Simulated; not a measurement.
# GeIn4O8, a composed functional: a self-consistent calculation at fixed positions

Program: an electronic-structure code (development build), plane waves with its own PAW datasets. The cell is a known structure type with other elements put in, at an estimated volume. It was generated, and needn't be a real material.

## Input

Lengths are in Å, energies in eV and positions fractional. Keys for the starting density, mixing and convergence are left out.

```yaml
crystal:
  lattice:
    - [0.0, 3.245483, 0.0]
    - [6.571428, -1.622742, 0.0]
    - [-0.730941, 1.622742, -8.322521]
  atoms:
    - { symbol: Ge, position: [0.0, 0.0, 0.0] }
    - { symbol: In, position: [0.7576, 0.1556, 0.6404] }
    - { symbol: In, position: [0.2424, 0.8444, 0.3596] }
    - { symbol: In, position: [0.4621, 0.6433, 0.7191] }
    - { symbol: In, position: [0.5379, 0.3567, 0.2809] }
    - { symbol: O, position: [0.1627, 0.1071, 0.7817] }
    - { symbol: O, position: [0.8373, 0.8929, 0.2183] }
    - { symbol: O, position: [0.6446, 0.8274, 0.5382] }
    - { symbol: O, position: [0.3554, 0.1726, 0.4618] }
    - { symbol: O, position: [0.4403, 0.8068, 0.9262] }
    - { symbol: O, position: [0.5597, 0.1932, 0.0738] }
    - { symbol: O, position: [0.8912, 0.476, 0.6936] }
    - { symbol: O, position: [0.1088, 0.524, 0.3064] }
kpoints:
  mp_grid: { grid: [6, 3, 2], shift: [0.0, 0.0, 0.0] }
magnetization:
  spin_polarized: false
scf:
  occupations: { method: cold, width: 0.0356 }
  lower_state_search: "off"
hamiltonian:
  pseudopotentials: { kind: paw }
  xc: { exchange: slater, correlation: vwn5 }
basis:
  ecutwfc: 420
```

## Result

- Free energy: -30488.0960 eV per cell, -2345.2382 eV per atom (its zero depends on the PAW datasets)
- Energy extrapolated to zero smearing: -30488.0960 eV per cell
- Valence electrons: 114
- k-points at the start of the run: 20
- Spin: not polarised

Electrons near each atom are the smooth valence density's integral over a sphere (radii in Å: Ge 1.40, In 1.40, O 0.95). The spheres may overlap, only waves up to 11 Å⁻¹ are summed, and the values aren't ionic charges.

| Atom | Electrons |
|---|---|
| Ge 1 | 13.08 |
| In 2 | 11.83 |
| In 3 | 11.83 |
| In 4 | 12.19 |
| In 5 | 12.19 |
| O 6 | 5.68 |
| O 7 | 5.68 |
| O 8 | 5.68 |
| O 9 | 5.68 |
| O 10 | 5.64 |
| O 11 | 5.64 |
| O 12 | 5.75 |
| O 13 | 5.75 |

Long-wave Fourier components of the smooth valence density, as its integral over the cell times exp(-iG·r), in electrons:

| h k l | d, Å | Re | Im |
|---|---|---|---|
| 0 0 1 | 8.322 | -9.20 | 0.00 |
| 0 1 0 | 6.546 | 18.0 | 0.00 |
| 0 1 -1 | 5.379 | 12.1 | 0.00 |
| 0 1 1 | 4.940 | 9.52 | 0.00 |
| 0 0 2 | 4.161 | -11.9 | 0.00 |
| 0 1 -2 | 3.660 | 35.8 | 0.00 |
| 0 1 2 | 3.380 | 13.7 | 0.00 |
| 0 2 0 | 3.273 | -1.01 | 0.00 |
| 0 2 -1 | 3.141 | -17.5 | 0.00 |
| 1 -1 1 | 3.107 | -6.85 | 0.00 |
| 1 0 0 | 3.107 | -6.85 | 0.00 |
| 1 0 1 | 3.083 | 1.95 | 0.00 |
| 1 -1 0 | 3.083 | 1.95 | 0.00 |
| 0 2 1 | 2.959 | 36.2 | 0.00 |

This state isn't known to be the ground state.
